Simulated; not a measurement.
# OsPrLi2Ge2, PBE: a self-consistent calculation at fixed positions

Program: an electronic-structure code (development build), plane waves with its own PAW datasets. The cell is a crystal's, with a point defect. It was generated, and needn't be a real material.

## Input

Lengths are in Å, energies in eV and positions fractional. Keys for the starting density, mixing and convergence are left out.

```yaml
crystal:
  lattice:
    - [4.512468, 0.083515, 0.124049]
    - [-2.183908, 4.048321, -0.084115]
    - [0.1864, -2.77496, 8.89731]
  atoms:
    - { symbol: Os, position: [0.059122, 0.049613, 0.037904] }
    - { symbol: Pr, position: [0.155664, 0.219456, 0.415571] }
    - { symbol: Li, position: [0.442077, 0.839397, 0.296092] }
    - { symbol: Li, position: [0.609977, 0.140946, 0.709227] }
    - { symbol: Ge, position: [0.7625, 0.507377, 0.260491] }
    - { symbol: Ge, position: [0.269856, 0.386523, 0.716745] }
kpoints:
  mp_grid: { grid: [5, 5, 2], shift: [0.5, 0.5, 0.0] }
magnetization:
  spin_polarized: false
scf:
  occupations: { method: methfessel_paxton, width: 0.0107 }
  lower_state_search: "off"
hamiltonian:
  pseudopotentials: { kind: paw }
  xc: pbe
basis:
  ecutwfc: 420
```

## Result

- Free energy: -27310.7498 eV per cell, -4551.7916 eV per atom (its zero depends on the PAW datasets)
- Energy extrapolated to zero smearing: -27310.7498 eV per cell
- Valence electrons: 63
- k-points at the start of the run: 26
- Spin: not polarised

Electrons near each atom are the smooth valence density's integral over a sphere (radii in Å: Os 1.40, Pr 1.40, Li 1.40, Ge 1.40). The spheres may overlap, only waves up to 11 Å⁻¹ are summed, and the values aren't ionic charges.

| Atom | Electrons |
|---|---|
| Os 1 | 14.11 |
| Pr 2 | 10.51 |
| Li 3 | 2.88 |
| Li 4 | 2.71 |
| Ge 5 | 12.78 |
| Ge 6 | 12.70 |

Long-wave Fourier components of the smooth valence density, as its integral over the cell times exp(-iG·r), in electrons:

| h k l | d, Å | Re | Im |
|---|---|---|---|
| 0 0 1 | 8.872 | -0.58 | -9.62 |
| 0 0 2 | 4.436 | -11.0 | -1.36 |
| 0 1 -1 | 4.048 | 4.82 | 4.89 |
| 1 0 0 | 3.989 | 10.8 | -9.92 |
| 0 1 0 | 3.894 | -4.72 | -17.4 |
| 1 -1 0 | 3.817 | 22.0 | -0.59 |
| 1 0 -1 | 3.794 | -7.70 | 9.12 |
| 1 -1 1 | 3.784 | -10.9 | -2.29 |
| 0 1 -2 | 3.502 | 25.2 | 1.23 |
| 1 0 1 | 3.499 | 22.1 | -3.47 |
| 1 -1 -1 | 3.281 | 17.9 | -5.59 |
| 0 1 1 | 3.223 | 15.7 | 3.50 |
| 1 -1 2 | 3.220 | 8.59 | 1.34 |
| 1 0 -2 | 3.139 | 14.1 | -5.89 |

This state isn't known to be the ground state.
